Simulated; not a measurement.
# Pt4Dy2, a composed functional: a self-consistent calculation at fixed positions

Program: an electronic-structure code (development build), plane waves with its own PAW datasets. The cell is a slab in vacuum. It was generated, and needn't be a real material.

## Input

Lengths are in Å, energies in eV and positions fractional. Keys for the starting density, mixing and convergence are left out.

```yaml
crystal:
  lattice:
    - [5.354308, 0.0, 0.0]
    - [-2.642225, 4.536085, 0.0]
    - [0.0, 0.0, 14.722387]
  atoms:
    - { symbol: Pt, position: [0.850491, 0.685326, 0.063025] }
    - { symbol: Pt, position: [0.294846, 0.674042, 0.054888] }
    - { symbol: Pt, position: [0.1713, 0.868928, 0.216992] }
    - { symbol: Pt, position: [0.314591, 0.189442, 0.074236] }
    - { symbol: Dy, position: [0.814375, 0.211863, 0.154616] }
    - { symbol: Dy, position: [0.498173, 0.543057, 0.254339] }
kpoints:
  mp_grid: { grid: [4, 4, 1], shift: [0.5, 0.0, 0.0] }
magnetization:
  spin_polarized: false
scf:
  occupations: { method: fermi_dirac }
hamiltonian:
  pseudopotentials: { kind: paw }
  xc: { exchange: { slater: 0.49, pbe: 0.51 }, correlation: pbe }
basis:
  ecutwfc: 420
```

## Result

- Free energy: -70286.6820 eV per cell, -11714.4470 eV per atom (its zero depends on the PAW datasets)
- Energy extrapolated to zero smearing: -70285.8335 eV per cell
- Valence electrons: 112
- k-points at the start of the run: 8
- Spin: not polarised

Electrons near each atom are the smooth valence density's integral over a sphere (radii in Å: Pt 1.40, Dy 1.40). The spheres may overlap, only waves up to 11 Å⁻¹ are summed, and the values aren't ionic charges.

| Atom | Electrons |
|---|---|
| Pt 1 | 17.12 |
| Pt 2 | 17.06 |
| Pt 3 | 16.98 |
| Pt 4 | 17.12 |
| Dy 5 | 17.99 |
| Dy 6 | 17.83 |

Long-wave Fourier components of the smooth valence density, as its integral over the cell times exp(-iG·r), in electrons:

| h k l | d, Å | Re | Im |
|---|---|---|---|
| 0 0 1 | 14.722 | 62.7 | -73.4 |
| 0 0 2 | 7.361 | -5.83 | -58.0 |
| 0 0 3 | 4.907 | -7.86 | -16.1 |
| 1 0 0 | 4.627 | -3.90 | -13.7 |
| 1 -1 0 | 4.596 | 4.76 | -12.4 |
| 0 1 0 | 4.536 | -8.54 | 11.9 |
| 1 0 1 | 4.414 | -2.42 | -3.65 |
| 1 0 -1 | 4.414 | 10.7 | -12.7 |
| 1 -1 1 | 4.387 | -9.39 | -12.3 |
| 1 -1 -1 | 4.387 | 4.50 | -4.54 |
| 0 1 1 | 4.335 | 2.89 | 9.84 |
| 0 1 -1 | 4.335 | -7.31 | 0.88 |
| 1 0 2 | 3.917 | 4.26 | -11.2 |
| 1 0 -2 | 3.917 | 8.63 | 4.11 |

This state isn't known to be the ground state.
